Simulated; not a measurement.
# OsI6Ti, PBE0: a self-consistent calculation at fixed positions

Program: an electronic-structure code (development build), plane waves with its own PAW datasets. The cell is a known structure type with other elements put in, at an estimated volume. It was generated, and needn't be a real material.

## Input

Lengths are in Å, energies in eV and positions fractional. Keys for the starting density, mixing and convergence are left out.

```yaml
crystal:
  lattice:
    - [4.018521, 2.320088, 6.562214]
    - [-4.018521, 2.320088, 6.562214]
    - [-4.018521, -6.960278, 0.0]
  atoms:
    - { symbol: Os, position: [0.0, 0.5, 0.5] }
    - { symbol: I, position: [0.468, 0.724, 0.234] }
    - { symbol: I, position: [0.958, 0.234, 0.724] }
    - { symbol: I, position: [0.958, 0.234, 0.234] }
    - { symbol: I, position: [0.532, 0.276, 0.766] }
    - { symbol: I, position: [0.042, 0.766, 0.766] }
    - { symbol: I, position: [0.042, 0.766, 0.276] }
    - { symbol: Ti, position: [0.0, 0.0, 0.0] }
kpoints:
  mp_grid: { grid: [2, 2, 2], shift: [0, 0, 0] }
magnetization:
  spin_polarized: false
scf:
  occupations: { method: fermi_dirac }
hamiltonian:
  pseudopotentials: { kind: paw }
  xc: pbe0
basis:
  ecutwfc: 420
```

## Result

The hybrid ran on the mesh above. Its free energy and density were then corrected to a 3×3×3 mesh, by adding the change that a PBE run showed between the two meshes.

- Free energy: -58979.8125 eV per cell, -7372.4766 eV per atom (its zero depends on the PAW datasets)
- Valence electrons: 130
- k-points at the start of the run: 4
- Spin: not polarised

Electrons near each atom are the smooth valence density's integral over a sphere (radii in Å: Os 1.40, I 1.40, Ti 1.40). The spheres may overlap, only waves up to 11 Å⁻¹ are summed, and the values aren't ionic charges.

| Atom | Electrons |
|---|---|
| Os 1 | 14.17 |
| I 2 | 15.12 |
| I 3 | 15.12 |
| I 4 | 15.12 |
| I 5 | 15.12 |
| I 6 | 15.12 |
| I 7 | 15.12 |
| Ti 8 | 10.74 |

Long-wave Fourier components of the smooth valence density, as its integral over the cell times exp(-iG·r), in electrons:

| h k l | d, Å | Re | Im |
|---|---|---|---|
| 0 1 0 | 6.562 | -2.39 | 0.00 |
| 1 0 -1 | 6.562 | -2.39 | 0.00 |
| 0 0 1 | 6.562 | -2.39 | 0.00 |
| 1 1 0 | 6.562 | 28.4 | 0.00 |
| 0 1 1 | 5.683 | 50.5 | 0.00 |
| 1 0 0 | 5.683 | 50.5 | 0.00 |
| 1 1 -1 | 5.683 | 50.5 | 0.00 |
| 1 -1 -1 | 4.019 | -4.93 | 0.00 |
| 0 1 -1 | 4.019 | -4.93 | 0.00 |
| 1 0 -2 | 4.019 | -4.93 | 0.00 |
| 1 1 1 | 4.019 | -3.05 | 0.00 |
| 1 2 0 | 4.019 | -3.05 | 0.00 |
| 2 1 -1 | 4.019 | -3.05 | 0.00 |
| 1 1 -2 | 3.427 | -10.5 | 0.00 |

This state isn't known to be the ground state.
